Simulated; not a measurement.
# CoRbO2, PBE with spin-orbit coupling: a self-consistent calculation at fixed positions

Program: an electronic-structure code (development build), plane waves with its own PAW datasets. The cell is a known structure type with other elements put in, then strained and with its atoms displaced. It was generated, and needn't be a real material.

## Input

Lengths are in Å, energies in eV and positions fractional. Keys for the starting density, mixing and convergence are left out.

```yaml
crystal:
  lattice:
    - [1.685344, 2.898439, 0.000992]
    - [-1.664305, 2.886292, 0.005062]
    - [-0.014314, -1.921973, 6.031438]
  atoms:
    - { symbol: Co, position: [0.491762, 0.505075, 0.510698], spin: 3, spin_axis: [0.92506, -0.03712, -0.37801] }
    - { symbol: Rb, position: [0.000643, 0.019369, 0.010432] }
    - { symbol: O, position: [0.245196, 0.212973, 0.663379] }
    - { symbol: O, position: [0.797641, 0.756136, 0.345354] }
kpoints:
  mp_grid: { grid: [6, 6, 3], shift: [0.0, 0.0, 0.5] }
magnetization:
  noncollinear: true
  spin_orbit: true
scf:
  occupations: { method: fermi_dirac }
hamiltonian:
  pseudopotentials: { kind: paw_fr }
  xc: pbe
basis:
  ecutwfc: 420
```

## Result

- Free energy: -9527.4388 eV per cell, -2381.8597 eV per atom (its zero depends on the PAW datasets)
- Energy extrapolated to zero smearing: -9527.4246 eV per cell
- Valence electrons: 38
- k-points at the start of the run: 108
- Spin: spinor wavefunctions
- Total spin moment of the cell: about (0.1, 0.0, 0.0) μB

Electrons near each atom are the smooth valence density's integral over a sphere (radii in Å: Co 1.39, Rb 1.40, O 0.95). The spheres may overlap, only waves up to 11 Å⁻¹ are summed, and the values aren't ionic charges. The spin moments are the program's own, under a smooth weight round each atom that overlaps its neighbours', so an atom can show some of a neighbour's spin and they needn't add up to the total.

| Atom | Electrons | Spin moment (x, y, z), μB |
|---|---|---|
| Co 1 | 16.36 | 0.04, -0.01, -0.02 |
| Rb 2 | 7.55 | 0.00, 0.00, 0.00 |
| O 3 | 5.51 | 0.01, 0.00, -0.01 |
| O 4 | 5.50 | 0.01, 0.00, 0.00 |

Long-wave Fourier components of the smooth valence density, as the integral over the cell of the density times exp(-iG·r), in electrons:

| h k l | d, Å | Re | Im |
|---|---|---|---|
| 0 0 1 | 6.033 | -14.5 | 0.74 |
| 0 0 2 | 3.017 | 12.6 | -1.99 |
| 1 0 0 | 2.871 | -6.83 | -0.83 |
| 1 1 -1 | 2.855 | -5.90 | -1.31 |
| 0 1 0 | 2.855 | -7.11 | 0.02 |
| 1 0 -1 | 2.769 | 7.88 | 2.49 |
| 1 1 0 | 2.757 | 7.57 | 0.08 |
| 0 1 -1 | 2.750 | 8.03 | -0.73 |
| 1 0 1 | 2.445 | 19.7 | -1.29 |
| 0 1 1 | 2.439 | 19.7 | -1.25 |
| 1 1 -2 | 2.435 | 19.0 | 1.80 |
| 1 0 -2 | 2.268 | -2.11 | -2.10 |
| 1 1 1 | 2.262 | -2.78 | -0.33 |
| 0 1 -2 | 2.255 | -2.19 | -0.17 |

This state isn't known to be the ground state.
